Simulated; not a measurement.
# Sb2Te2Se, revPBE: a self-consistent calculation at fixed positions

Program: an electronic-structure code (development build), plane waves with its own PAW datasets. The cell is strained, with displaced atoms. It was generated, and needn't be a real material.

## Input

Lengths are in Å, energies in eV and positions fractional. Keys for the starting density, mixing and convergence are left out.

```yaml
crystal:
  lattice:
    - [2.036577, 3.572452, -0.034777]
    - [-2.035301, 3.571715, 0.017692]
    - [-0.125446, -2.404892, 9.676451]
  atoms:
    - { symbol: Sb, position: [0.396141, 0.445075, 0.17233] }
    - { symbol: Sb, position: [0.453606, 0.742121, 0.851791] }
    - { symbol: Te, position: [0.802025, 0.901875, 0.387782] }
    - { symbol: Te, position: [0.17324, 0.303222, 0.653842] }
    - { symbol: Se, position: [0.080757, 0.944433, 0.984341] }
kpoints:
  mp_grid: { grid: [5, 5, 2], shift: [0.5, 0.5, 0.5] }
magnetization:
  spin_polarized: false
scf:
  occupations: { method: fermi_dirac }
  lower_state_search: "off"
hamiltonian:
  pseudopotentials: { kind: paw }
  xc: revpbe
basis:
  ecutwfc: 420
```

## Result

- Free energy: -32423.0235 eV per cell, -6484.6047 eV per atom (its zero depends on the PAW datasets)
- Energy extrapolated to zero smearing: -32423.0124 eV per cell
- Valence electrons: 78
- k-points at the start of the run: 25
- Spin: not polarised

Electrons near each atom are the smooth valence density's integral over a sphere (radii in Å: Sb 1.40, Te 1.40, Se 1.40). The spheres may overlap, only waves up to 11 Å⁻¹ are summed, and the values aren't ionic charges.

| Atom | Electrons |
|---|---|
| Sb 1 | 12.94 |
| Sb 2 | 13.69 |
| Te 3 | 13.95 |
| Te 4 | 14.05 |
| Se 5 | 15.74 |

Long-wave Fourier components of the smooth valence density, as the integral over the cell of the density times exp(-iG·r), in electrons:

| h k l | d, Å | Re | Im |
|---|---|---|---|
| 0 0 1 | 9.668 | 10.2 | 3.02 |
| 0 0 2 | 4.834 | 0.73 | 4.86 |
| 1 1 -1 | 3.547 | 1.55 | -2.79 |
| 0 1 0 | 3.519 | 6.48 | 6.77 |
| 1 0 0 | 3.501 | 1.30 | -13.9 |
| 1 1 0 | 3.465 | 6.86 | 5.54 |
| 1 0 -1 | 3.456 | -15.8 | -14.6 |
| 0 1 -1 | 3.420 | 1.03 | 8.86 |
| 0 0 3 | 3.223 | 7.71 | 1.41 |
| 1 1 -2 | 3.211 | 5.78 | -8.99 |
| 0 1 1 | 3.204 | 2.73 | 9.39 |
| 1 0 1 | 3.149 | 6.97 | -9.71 |
| 1 0 -2 | 3.054 | 32.5 | 4.38 |
| 1 1 1 | 3.035 | 42.8 | -16.2 |

This state isn't known to be the ground state.
